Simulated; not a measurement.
# PrN6C3H3, PBE: a self-consistent calculation at fixed positions

Program: an electronic-structure code (development build), plane waves with its own PAW datasets. The cell is a known structure type with other elements put in, then strained and with its atoms displaced. It was generated, and needn't be a real material.

## Input

Lengths are in Å, energies in eV and positions fractional. Keys for the starting density, mixing and convergence are left out.

```yaml
crystal:
  lattice:
    - [5.651856, 3.19261, 1.327768]
    - [-5.561866, 3.006049, 1.397039]
    - [-0.116571, -6.145655, 1.242799]
  atoms:
    - { symbol: Pr, position: [0.4792, 0.473862, 0.491096] }
    - { symbol: "N", position: [0.352454, 0.355653, 0.769067] }
    - { symbol: "N", position: [0.778032, 0.373718, 0.377033] }
    - { symbol: "N", position: [0.39092, 0.80048, 0.388644] }
    - { symbol: "N", position: [0.051535, 0.063928, 0.80676] }
    - { symbol: "N", position: [0.800174, 0.07243, 0.060092] }
    - { symbol: "N", position: [0.06549, 0.80918, 0.062387] }
    - { symbol: C, position: [0.112458, 0.104141, 0.634511] }
    - { symbol: C, position: [0.673967, 0.12597, 0.133993] }
    - { symbol: C, position: [0.101017, 0.63317, 0.095771] }
    - { symbol: H, position: [0.88101, 0.880698, 0.344502] }
    - { symbol: H, position: [0.381704, 0.910585, 0.888853] }
    - { symbol: H, position: [0.83211, 0.316361, 0.839298] }
kpoints:
  mp_grid: { grid: [5, 5, 5], shift: [0.0, 0.0, 0.0] }
magnetization:
  spin_polarized: false
scf:
  occupations: { method: fermi_dirac }
  lower_state_search: "off"
hamiltonian:
  pseudopotentials: { kind: paw }
  xc: pbe
basis:
  ecutwfc: 420
```

## Result

- Free energy: -10030.4416 eV per cell, -771.5724 eV per atom (its zero depends on the PAW datasets)
- Energy extrapolated to zero smearing: -10030.2846 eV per cell
- Valence electrons: 58
- k-points at the start of the run: 63
- Spin: not polarised

Electrons near each atom are the smooth valence density's integral over a sphere (radii in Å: Pr 1.40, N 1.02, C 1.06, H 0.66). The spheres may overlap, only waves up to 11 Å⁻¹ are summed, and the values aren't ionic charges.

| Atom | Electrons |
|---|---|
| Pr 1 | 10.29 |
| N 2 | 5.51 |
| N 3 | 5.17 |
| N 4 | 5.08 |
| N 5 | 4.90 |
| N 6 | 5.20 |
| N 7 | 5.01 |
| C 8 | 5.74 |
| C 9 | 5.67 |
| C 10 | 5.14 |
| H 11 | 0.89 |
| H 12 | 0.81 |
| H 13 | 0.75 |

Long-wave Fourier components of the smooth valence density, as its integral over the cell times exp(-iG·r), in electrons:

| h k l | d, Å | Re | Im |
|---|---|---|---|
| 1 -1 0 | 5.604 | 6.58 | 0.03 |
| 1 0 -1 | 5.478 | 7.01 | 0.62 |
| 0 1 -1 | 5.321 | 6.57 | 0.98 |
| 0 1 0 | 3.690 | 0.62 | -4.20 |
| 1 0 0 | 3.676 | 0.08 | -1.90 |
| 0 0 1 | 3.610 | -0.98 | -1.97 |
| 2 -1 -1 | 3.244 | -5.51 | -1.88 |
| 1 -2 1 | 3.147 | -6.21 | 0.98 |
| 1 1 -2 | 3.079 | -4.64 | 2.38 |
| 1 -1 -1 | 3.071 | -6.12 | -13.0 |
| 1 1 -1 | 3.050 | -5.12 | 13.2 |
| 1 -1 1 | 3.000 | -6.41 | 13.6 |
| 2 -2 0 | 2.802 | 14.8 | -0.79 |
| 2 0 -2 | 2.739 | 14.6 | -0.65 |

This state isn't known to be the ground state.
